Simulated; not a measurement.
# F3RbCa, LDA: a self-consistent calculation at fixed positions

Program: an electronic-structure code (development build), plane waves with its own PAW datasets. The cell is a slab in vacuum. It was generated, and needn't be a real material.

## Input

Lengths are in Å, energies in eV and positions fractional. Keys for the starting density, mixing and convergence are left out.

```yaml
crystal:
  lattice:
    - [4.349047, 0.0, 0.0]
    - [-0.073418, 4.505732, 0.0]
    - [0.0, 0.0, 18.75790633]
  atoms:
    - { symbol: F, position: [0.999776, 0.514191, 0.44240875] }
    - { symbol: F, position: [0.523863, 0.965979, 0.43593848] }
    - { symbol: F, position: [0.526224, 0.493285, 0.55198353] }
    - { symbol: Rb, position: [0.023708, 0.004427, 0.56760041] }
    - { symbol: Ca, position: [0.465617, 0.485942, 0.43239959] }
kpoints:
  mp_grid: { grid: [4, 4, 1], shift: [0.5, 0.0, 0.0] }
magnetization:
  spin_polarized: false
scf:
  occupations: { method: fermi_dirac }
hamiltonian:
  pseudopotentials: { kind: paw }
  xc: lda
basis:
  ecutwfc: 420
```

## Result

- Free energy: -7331.9816 eV per cell, -1466.3963 eV per atom (its zero depends on the PAW datasets)
- Energy extrapolated to zero smearing: -7331.9816 eV per cell
- Valence electrons: 40
- k-points at the start of the run: 8
- Spin: not polarised

Electrons near each atom are the smooth valence density's integral over a sphere (radii in Å: F 0.96, Rb 1.40, Ca 1.40). The spheres may overlap, only waves up to 11 Å⁻¹ are summed, and the values aren't ionic charges.

| Atom | Electrons |
|---|---|
| F 1 | 6.70 |
| F 2 | 6.67 |
| F 3 | 6.64 |
| Rb 4 | 7.41 |
| Ca 5 | 8.70 |

Long-wave Fourier components of the smooth valence density, as the integral over the cell of the density times exp(-iG·r), in electrons:

| h k l | d, Å | Re | Im |
|---|---|---|---|
| 0 0 1 | 18.758 | -36.6 | -3.42 |
| 0 0 2 | 9.379 | 27.1 | 6.19 |
| 0 0 3 | 6.253 | -14.1 | -7.77 |
| 0 0 4 | 4.689 | 0.49 | 7.88 |
| 0 1 0 | 4.506 | -7.75 | 0.89 |
| 0 1 1 | 4.381 | 8.03 | 2.20 |
| 0 1 -1 | 4.381 | 6.73 | -3.84 |
| 1 0 0 | 4.348 | -7.38 | -0.36 |
| 1 0 1 | 4.236 | 6.62 | 3.58 |
| 1 0 -1 | 4.236 | 7.05 | -3.04 |
| 0 1 2 | 4.061 | -7.47 | -4.52 |
| 0 1 -2 | 4.061 | -5.10 | 5.78 |
| 1 0 2 | 3.945 | -4.89 | -5.58 |
| 1 0 -2 | 3.945 | -5.71 | 5.51 |

This state isn't known to be the ground state.
